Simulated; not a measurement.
# CeIn5Co, r2SCAN: a self-consistent calculation at fixed positions

Program: an electronic-structure code (development build), plane waves with its own PAW datasets. The cell matches entry 1524640 of the Crystallography Open Database, at 0.969 times its volume per atom.

## Input

Lengths are in Å, energies in eV and positions fractional. Keys for the starting density, mixing and convergence are left out.

```yaml
crystal:
  lattice:
    - [4.55317431, 0.0, 0.0]
    - [0.0, 4.55317431, 0.0]
    - [0.0, 0.0, 7.46162449]
  atoms:
    - { symbol: Ce, position: [0.0, 0.0, 0.0] }
    - { symbol: In, position: [0.0, 0.5, 0.3103] }
    - { symbol: In, position: [0.5, 0.0, 0.3103] }
    - { symbol: In, position: [0.0, 0.5, 0.6897] }
    - { symbol: In, position: [0.5, 0.0, 0.6897] }
    - { symbol: Co, position: [0.0, 0.0, 0.5] }
    - { symbol: In, position: [0.5, 0.5, 0.0] }
kpoints:
  mp_grid: { grid: [4, 4, 3], shift: [0.5, 0.5, 0.0] }
magnetization:
  spin_polarized: false
scf:
  occupations: { method: fermi_dirac }
  lower_state_search: standard
hamiltonian:
  pseudopotentials: { kind: paw }
  xc: r2scan
basis:
  ecutwfc: 500
```

## Result

- Free energy: -39782.5604 eV per cell, -5683.2229 eV per atom (its zero depends on the PAW datasets)
- Energy extrapolated to zero smearing: -39782.4610 eV per cell
- Valence electrons: 94
- k-points at the start of the run: 6
- Spin: not polarised

Electrons near each atom are the smooth valence density's integral over a sphere (radii in Å: Ce 1.40, In 1.40, Co 1.39). The spheres may overlap, only waves up to 11 Å⁻¹ are summed, and the values aren't ionic charges.

| Atom | Electrons |
|---|---|
| Ce 1 | 9.40 |
| In 2 | 11.57 |
| In 3 | 11.57 |
| In 4 | 11.57 |
| In 5 | 11.57 |
| Co 6 | 16.72 |
| In 7 | 11.55 |

Long-wave Fourier components of the smooth valence density, as its integral over the cell times exp(-iG·r), in electrons:

| h k l | d, Å | Re | Im |
|---|---|---|---|
| 0 0 1 | 7.462 | -11.7 | 0.00 |
| 0 1 0 | 4.553 | 12.6 | 0.00 |
| 1 0 0 | 4.553 | 12.6 | 0.00 |
| 0 1 1 | 3.887 | -16.9 | 0.00 |
| 0 1 -1 | 3.887 | -16.9 | 0.00 |
| 1 0 1 | 3.887 | -16.9 | 0.00 |
| 1 0 -1 | 3.887 | -16.9 | 0.00 |
| 0 0 2 | 3.731 | 3.23 | 0.00 |
| 1 1 0 | 3.220 | -6.05 | 0.00 |
| 1 -1 0 | 3.220 | -6.05 | 0.00 |
| 1 1 1 | 2.956 | 10.3 | 0.00 |
| 1 1 -1 | 2.956 | 10.3 | 0.00 |
| 1 -1 1 | 2.956 | 10.3 | 0.00 |
| 1 -1 -1 | 2.956 | 10.3 | 0.00 |

This state isn't known to be the ground state.
